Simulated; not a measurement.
# Cl2TiPbO3Zr, PBE: a self-consistent calculation at fixed positions

Program: an electronic-structure code (development build), plane waves with its own PAW datasets. The cell is a stack of two films. It was generated, and needn't be a real material.

## Input

Lengths are in Å, energies in eV and positions fractional. Keys for the starting density, mixing and convergence are left out.

```yaml
crystal:
  lattice:
    - [5.738538, 0.025548, 0.042044]
    - [0.015199, 3.907479, -0.007824]
    - [0.048465, -0.0136, 6.701676]
  atoms:
    - { symbol: Cl, position: [0.284199, 0.503351, 0.346638] }
    - { symbol: Cl, position: [0.807383, 0.966965, 0.221071] }
    - { symbol: Ti, position: [0.060397, 0.538722, 0.078299] }
    - { symbol: Pb, position: [0.441437, 0.913706, 0.607655] }
    - { symbol: O, position: [0.937436, 0.932955, 0.609935] }
    - { symbol: O, position: [0.182153, 0.396596, 0.819185] }
    - { symbol: O, position: [0.698465, 0.402049, 0.844582] }
    - { symbol: Zr, position: [0.937663, 0.399831, 0.601766] }
kpoints:
  mp_grid: { grid: [3, 5, 3], shift: [0.0, 0.5, 0.5] }
magnetization:
  spin_polarized: true
scf:
  occupations: { method: gaussian, width: 0.0154 }
hamiltonian:
  pseudopotentials: { kind: paw }
  xc: pbe
basis:
  ecutwfc: 420
```

## Result

- Free energy: -22455.3256 eV per cell, -2806.9157 eV per atom (its zero depends on the PAW datasets)
- Energy extrapolated to zero smearing: -22455.3256 eV per cell
- Valence electrons: 70
- k-points at the start of the run: 23
- Spin: collinear
- Total spin moment of the cell: about 2.0 μB

Electrons near each atom are the smooth valence density's integral over a sphere (radii in Å: Cl 1.28, Ti 1.40, Pb 1.40, O 0.95, Zr 1.40). The spheres may overlap, only waves up to 11 Å⁻¹ are summed, and the values aren't ionic charges. The spin moments are the program's own, from other spheres that don't overlap.

| Atom | Electrons | Spin moment, μB |
|---|---|---|
| Cl 1 | 6.43 | 0.02 |
| Cl 2 | 6.24 | 0.00 |
| Ti 3 | 11.04 | 0.94 |
| Pb 4 | 11.85 | 0.04 |
| O 5 | 5.84 | 0.00 |
| O 6 | 5.67 | -0.02 |
| O 7 | 5.49 | 0.00 |
| Zr 8 | 10.74 | 0.03 |

Long-wave Fourier components of the smooth valence density, as its integral over the cell times exp(-iG·r), in electrons:

| h k l | d, Å | Re | Im |
|---|---|---|---|
| 0 0 1 | 6.701 | -9.09 | 11.2 |
| 1 0 0 | 5.738 | 14.1 | -1.91 |
| 1 0 1 | 4.390 | 3.88 | -2.14 |
| 1 0 -1 | 4.327 | 7.40 | 2.79 |
| 0 1 0 | 3.907 | -10.1 | -0.49 |
| 0 1 -1 | 3.381 | -17.5 | -3.10 |
| 0 1 1 | 3.369 | -7.07 | -2.49 |
| 0 0 2 | 3.350 | -1.22 | -15.2 |
| 1 1 0 | 3.242 | -10.1 | 3.37 |
| 1 -1 0 | 3.217 | -14.2 | 10.9 |
| 1 1 1 | 2.924 | 11.1 | 6.11 |
| 1 -1 1 | 2.913 | 4.09 | -7.09 |
| 1 1 -1 | 2.913 | -14.3 | 9.24 |
| 1 0 2 | 2.912 | 5.31 | -10.9 |

This state isn't known to be the ground state.
